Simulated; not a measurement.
# Sb2Eu2Mn2F2, PBEsol: a self-consistent calculation at fixed positions

Program: an electronic-structure code (development build), plane waves with its own PAW datasets. The cell is strained, with displaced atoms. It was generated, and needn't be a real material.

## Input

Lengths are in Å, energies in eV and positions fractional. Keys for the starting density, mixing and convergence are left out.

```yaml
crystal:
  lattice:
    - [4.23764, -0.001042, 0.003909]
    - [-0.001042, 4.233952, 0.002201]
    - [0.008554, 0.004816, 9.281403]
  atoms:
    - { symbol: Sb, position: [0.002667, 0.529047, 0.313055] }
    - { symbol: Sb, position: [0.495633, 0.96301, 0.671326] }
    - { symbol: Eu, position: [0.513039, 0.996166, 0.149333], spin: 7.0 }
    - { symbol: Eu, position: [0.011323, 0.530528, 0.853119], spin: -7.0 }
    - { symbol: Mn, position: [0.989055, 0.968513, 0.513323], spin: 4.5 }
    - { symbol: Mn, position: [0.488665, 0.503749, 0.506979], spin: -4.5 }
    - { symbol: F, position: [0.477271, 0.519011, 0.007107] }
    - { symbol: F, position: [0.990874, 0.003493, 0.013972] }
kpoints:
  mp_grid: { grid: [4, 4, 2], shift: [0.0, 0.5, 0.5] }
magnetization:
  spin_polarized: true
scf:
  occupations: { method: fermi_dirac }
  lower_state_search: "off"
hamiltonian:
  pseudopotentials: { kind: paw }
  xc: pbesol
basis:
  ecutwfc: 420
```

## Result

- Free energy: -39490.5851 eV per cell, -4936.3231 eV per atom (its zero depends on the PAW datasets)
- Energy extrapolated to zero smearing: -39490.4921 eV per cell
- Valence electrons: 108
- k-points at the start of the run: 16
- Spin: collinear
- Total spin moment of the cell: about -0.1 μB

Electrons near each atom are the smooth valence density's integral over a sphere (radii in Å: Sb 1.40, Eu 1.40, Mn 1.40, F 0.96). The spheres may overlap, only waves up to 11 Å⁻¹ are summed, and the values aren't ionic charges. The spin moments are the program's own, from other spheres that don't overlap.

| Atom | Electrons | Spin moment, μB |
|---|---|---|
| Sb 1 | 13.29 | -0.01 |
| Sb 2 | 13.45 | 0.01 |
| Eu 3 | 14.78 | 6.52 |
| Eu 4 | 14.76 | -6.59 |
| Mn 5 | 14.29 | 3.42 |
| Mn 6 | 14.27 | -3.38 |
| F 7 | 6.69 | 0.01 |
| F 8 | 6.69 | 0.00 |

Long-wave Fourier components of the smooth valence density, as its integral over the cell times exp(-iG·r), in electrons:

| h k l | d, Å | Re | Im |
|---|---|---|---|
| 0 0 1 | 9.281 | -8.32 | 0.16 |
| 0 0 2 | 4.641 | 15.4 | -6.25 |
| 1 0 0 | 4.238 | 0.08 | -0.93 |
| 0 1 0 | 4.234 | -0.10 | 10.7 |
| 1 0 1 | 3.857 | 2.65 | -0.60 |
| 0 1 1 | 3.854 | -2.74 | -1.96 |
| 1 0 -1 | 3.852 | -0.35 | 0.16 |
| 0 1 -1 | 3.851 | 1.53 | -2.89 |
| 1 0 2 | 3.132 | 0.20 | 31.9 |
| 0 1 2 | 3.129 | 0.11 | -34.4 |
| 1 0 -2 | 3.126 | -2.66 | -32.5 |
| 0 1 -2 | 3.126 | 1.37 | 34.3 |
| 0 0 3 | 3.094 | -11.0 | 4.87 |
| 1 -1 0 | 2.996 | -5.52 | 1.72 |

This state isn't known to be the ground state.
